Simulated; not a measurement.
# LaBi2P4I, a composed functional: a self-consistent calculation at fixed positions

Program: an electronic-structure code (development build), plane waves with its own PAW datasets. The cell is a known structure type with other elements put in, then strained and with its atoms displaced. It was generated, and needn't be a real material.

## Input

Lengths are in Å, energies in eV and positions fractional. Keys for the starting density, mixing and convergence are left out.

```yaml
crystal:
  lattice:
    - [4.3517, -0.010137, 0.029741]
    - [-0.010137, 4.34872, 0.000565]
    - [0.071778, 0.001365, 10.460206]
  atoms:
    - { symbol: La, position: [0.96128, 0.011107, 0.99042] }
    - { symbol: Bi, position: [0.513308, 0.544523, 0.744894] }
    - { symbol: Bi, position: [0.510819, 0.539965, 0.28039] }
    - { symbol: P, position: [0.536089, 0.05419, 0.832454] }
    - { symbol: P, position: [0.033121, 0.471423, 0.825929] }
    - { symbol: P, position: [0.491276, 0.094846, 0.134443] }
    - { symbol: P, position: [0.99371, 0.529398, 0.156077] }
    - { symbol: I, position: [0.911689, 0.0356, 0.490514] }
kpoints:
  mp_grid: { grid: [3, 3, 1], shift: [0, 0, 0] }
magnetization:
  spin_polarized: false
scf:
  occupations: { method: fermi_dirac }
hamiltonian:
  pseudopotentials: { kind: paw }
  xc: { preset: r2scan0, exx: 0.096 }
basis:
  ecutwfc: 500
```

## Result

The hybrid ran on the mesh above. Its free energy and density were then corrected to a 4×4×2 mesh, by adding the change that an r2SCAN run showed between the two meshes.

- Free energy: -41643.7355 eV per cell, -5205.4669 eV per atom (its zero depends on the PAW datasets)
- Valence electrons: 78
- k-points at the start of the run: 5
- Spin: not polarised

Electrons near each atom are the smooth valence density's integral over a sphere (radii in Å: La 1.40, Bi 1.40, P 1.39, I 1.40). The spheres may overlap, only waves up to 11 Å⁻¹ are summed, and the values aren't ionic charges.

| Atom | Electrons |
|---|---|
| La 1 | 8.64 |
| Bi 2 | 13.30 |
| Bi 3 | 12.90 |
| P 4 | 5.03 |
| P 5 | 4.99 |
| P 6 | 4.68 |
| P 7 | 4.67 |
| I 8 | 15.08 |

Long-wave Fourier components of the smooth valence density, as its integral over the cell times exp(-iG·r), in electrons:

| h k l | d, Å | Re | Im |
|---|---|---|---|
| 0 0 1 | 10.460 | 0.61 | 0.71 |
| 0 0 2 | 5.230 | -6.62 | 5.35 |
| 1 0 0 | 4.351 | -3.59 | 10.1 |
| 0 1 0 | 4.349 | -1.77 | -0.61 |
| 1 0 1 | 4.037 | -2.81 | -5.90 |
| 0 1 1 | 4.016 | -3.84 | 0.18 |
| 0 1 -1 | 4.015 | -4.01 | 0.32 |
| 1 0 -1 | 3.998 | -2.94 | -4.59 |
| 0 0 3 | 3.486 | -9.43 | -4.70 |
| 1 0 2 | 3.368 | 29.1 | 4.74 |
| 0 1 2 | 3.344 | 32.3 | -7.13 |
| 0 1 -2 | 3.343 | 32.7 | -6.07 |
| 1 0 -2 | 3.323 | 30.9 | 6.58 |
| 1 -1 0 | 3.083 | 20.1 | 10.6 |

This state isn't known to be the ground state.
